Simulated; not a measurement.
# Na2V2F6, r2SCAN +U: a self-consistent calculation at fixed positions

Program: an electronic-structure code (development build), plane waves with its own PAW datasets. The cell is a known structure type with other elements put in, at an estimated volume. It was generated, and needn't be a real material.

## Input

Lengths are in Å, energies in eV and positions fractional. Keys for the starting density, mixing and convergence are left out.

```yaml
crystal:
  lattice:
    - [3.178616, 0.0, 0.0]
    - [1.589308, -5.170846, 0.0]
    - [0.0, 0.0, -7.555917]
  atoms:
    - { symbol: Na, position: [0.7457, 0.5086, 0.75] }
    - { symbol: Na, position: [0.2543, 0.4914, 0.25] }
    - { symbol: V, position: [0.0, 0.0, 0.0], spin: -2.0 }
    - { symbol: V, position: [0.0, 0.0, 0.5], spin: 2.0 }
    - { symbol: F, position: [0.0842, 0.8316, 0.75] }
    - { symbol: F, position: [0.9158, 0.1684, 0.25] }
    - { symbol: F, position: [0.6278, 0.7444, 0.0563] }
    - { symbol: F, position: [0.3722, 0.2556, 0.5563] }
    - { symbol: F, position: [0.3722, 0.2556, 0.9437] }
    - { symbol: F, position: [0.6278, 0.7444, 0.4437] }
kpoints:
  mp_grid: { grid: [6, 4, 3], shift: [0.5, 0.0, 0.0] }
magnetization:
  spin_polarized: true
scf:
  occupations: { method: fermi_dirac }
hamiltonian:
  pseudopotentials: { kind: paw }
  xc: r2scan
  hubbard:
    projectors: atomic
    sites: [{ species: V, l: d, u_eff: 6.59 }]
    double_counting: amf
basis:
  ecutwfc: 500
```

## Result

- Free energy: -13690.1533 eV per cell, -1369.0153 eV per atom (its zero depends on the PAW datasets)
- Energy extrapolated to zero smearing: -13690.1533 eV per cell
- Valence electrons: 86
- k-points at the start of the run: 36
- Spin: collinear
- Total spin moment of the cell: about 0.0 μB

Electrons near each atom are the smooth valence density's integral over a sphere (radii in Å: Na 1.40, V 1.40, F 0.96). The spheres may overlap, only waves up to 11 Å⁻¹ are summed, and the values aren't ionic charges. The spin moments are the program's own, from other spheres that don't overlap.

| Atom | Electrons | Spin moment, μB |
|---|---|---|
| Na 1 | 8.29 | 0.00 |
| Na 2 | 8.29 | 0.00 |
| V 3 | 12.15 | -0.76 |
| V 4 | 12.15 | 0.76 |
| F 5 | 6.79 | 0.00 |
| F 6 | 6.79 | 0.00 |
| F 7 | 6.77 | -0.02 |
| F 8 | 6.77 | 0.02 |
| F 9 | 6.77 | -0.02 |
| F 10 | 6.77 | 0.02 |

Long-wave Fourier components of the smooth valence density, as its integral over the cell times exp(-iG·r), in electrons:

| h k l | d, Å | Re | Im |
|---|---|---|---|
| 0 1 0 | 5.171 | 11.4 | 0.00 |
| 0 1 1 | 4.267 | -3.08 | 0.00 |
| 0 1 -1 | 4.267 | 3.08 | 0.00 |
| 0 0 2 | 3.778 | 10.9 | 0.00 |
| 0 1 2 | 3.050 | 24.1 | 0.00 |
| 0 1 -2 | 3.050 | 24.1 | 0.00 |
| 1 0 0 | 3.038 | 10.6 | 0.00 |
| 1 1 0 | 3.038 | 10.6 | 0.00 |
| 1 0 1 | 2.819 | -2.25 | 0.00 |
| 1 0 -1 | 2.819 | 2.25 | 0.00 |
| 1 1 1 | 2.819 | 2.25 | 0.00 |
| 1 1 -1 | 2.819 | -2.25 | 0.00 |
| 0 2 0 | 2.585 | 2.02 | 0.00 |
| 0 2 1 | 2.446 | -7.39 | 0.00 |

This state isn't known to be the ground state.
